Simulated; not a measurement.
# Mn2Ti2O6, r2SCAN: a self-consistent calculation at fixed positions

Program: an electronic-structure code (development build), plane waves with its own PAW datasets. The cell matches entry 9007673 of the Crystallography Open Database, at 1.045 times its volume per atom.

## Input

Lengths are in Å, energies in eV and positions fractional. Keys for the starting density, mixing and convergence are left out.

```yaml
crystal:
  lattice:
    - [2.607809, 4.516853, 0.0]
    - [-2.607809, 4.516853, 0.0]
    - [0.0, -3.011235, 4.831983]
  atoms:
    - { symbol: Mn, position: [0.36002, 0.36002, 0.08006] }
    - { symbol: Mn, position: [0.63998, 0.63998, 0.91994] }
    - { symbol: Ti, position: [0.14758, 0.14758, 0.44274] }
    - { symbol: Ti, position: [0.85242, 0.85242, 0.55726] }
    - { symbol: O, position: [0.56283, 0.95603, 0.73179] }
    - { symbol: O, position: [0.21293, 0.56283, 0.73179] }
    - { symbol: O, position: [0.95603, 0.21293, 0.73179] }
    - { symbol: O, position: [0.43717, 0.04397, 0.26821] }
    - { symbol: O, position: [0.78707, 0.43717, 0.26821] }
    - { symbol: O, position: [0.04397, 0.78707, 0.26821] }
kpoints:
  mp_grid: { grid: [4, 4, 4], shift: [0.0, 0.0, 0.0] }
magnetization:
  spin_polarized: false
scf:
  occupations: { method: cold, width: 0.0391 }
  lower_state_search: "off"
hamiltonian:
  pseudopotentials: { kind: paw }
  xc: r2scan
total_charge: -2
basis:
  ecutwfc: 500
```

## Result

- Free energy: -16211.0221 eV per cell, -1621.1022 eV per atom (its zero depends on the PAW datasets)
- Energy extrapolated to zero smearing: -16211.0221 eV per cell
- Valence electrons: 92
- k-points at the start of the run: 14
- Spin: not polarised

Electrons near each atom are the smooth valence density's integral over a sphere (radii in Å: Mn 1.40, Ti 1.40, O 0.95). The spheres may overlap, only waves up to 11 Å⁻¹ are summed, and the values aren't ionic charges.

| Atom | Electrons |
|---|---|
| Mn 1 | 14.45 |
| Mn 2 | 14.45 |
| Ti 3 | 11.98 |
| Ti 4 | 11.98 |
| O 5 | 5.79 |
| O 6 | 5.79 |
| O 7 | 5.79 |
| O 8 | 5.79 |
| O 9 | 5.79 |
| O 10 | 5.79 |

Long-wave Fourier components of the smooth valence density, as its integral over the cell times exp(-iG·r), in electrons:

| h k l | d, Å | Re | Im |
|---|---|---|---|
| 0 0 1 | 4.832 | 0.91 | 0.00 |
| 1 1 -1 | 4.312 | -2.08 | 0.00 |
| 1 0 0 | 4.312 | -2.08 | 0.00 |
| 0 1 0 | 4.312 | -2.08 | 0.00 |
| 1 1 0 | 3.833 | -12.6 | 0.00 |
| 0 1 -1 | 3.833 | -12.6 | 0.00 |
| 1 0 -1 | 3.833 | -12.6 | 0.00 |
| 1 0 1 | 2.827 | -27.9 | 0.00 |
| 1 1 -2 | 2.827 | -27.9 | 0.00 |
| 0 1 1 | 2.827 | -27.9 | 0.00 |
| 1 2 -1 | 2.608 | 20.5 | 0.00 |
| 2 1 -1 | 2.608 | 20.5 | 0.00 |
| 1 -1 0 | 2.608 | 20.5 | 0.00 |
| 1 1 1 | 2.440 | 3.26 | 0.00 |

This state isn't known to be the ground state.
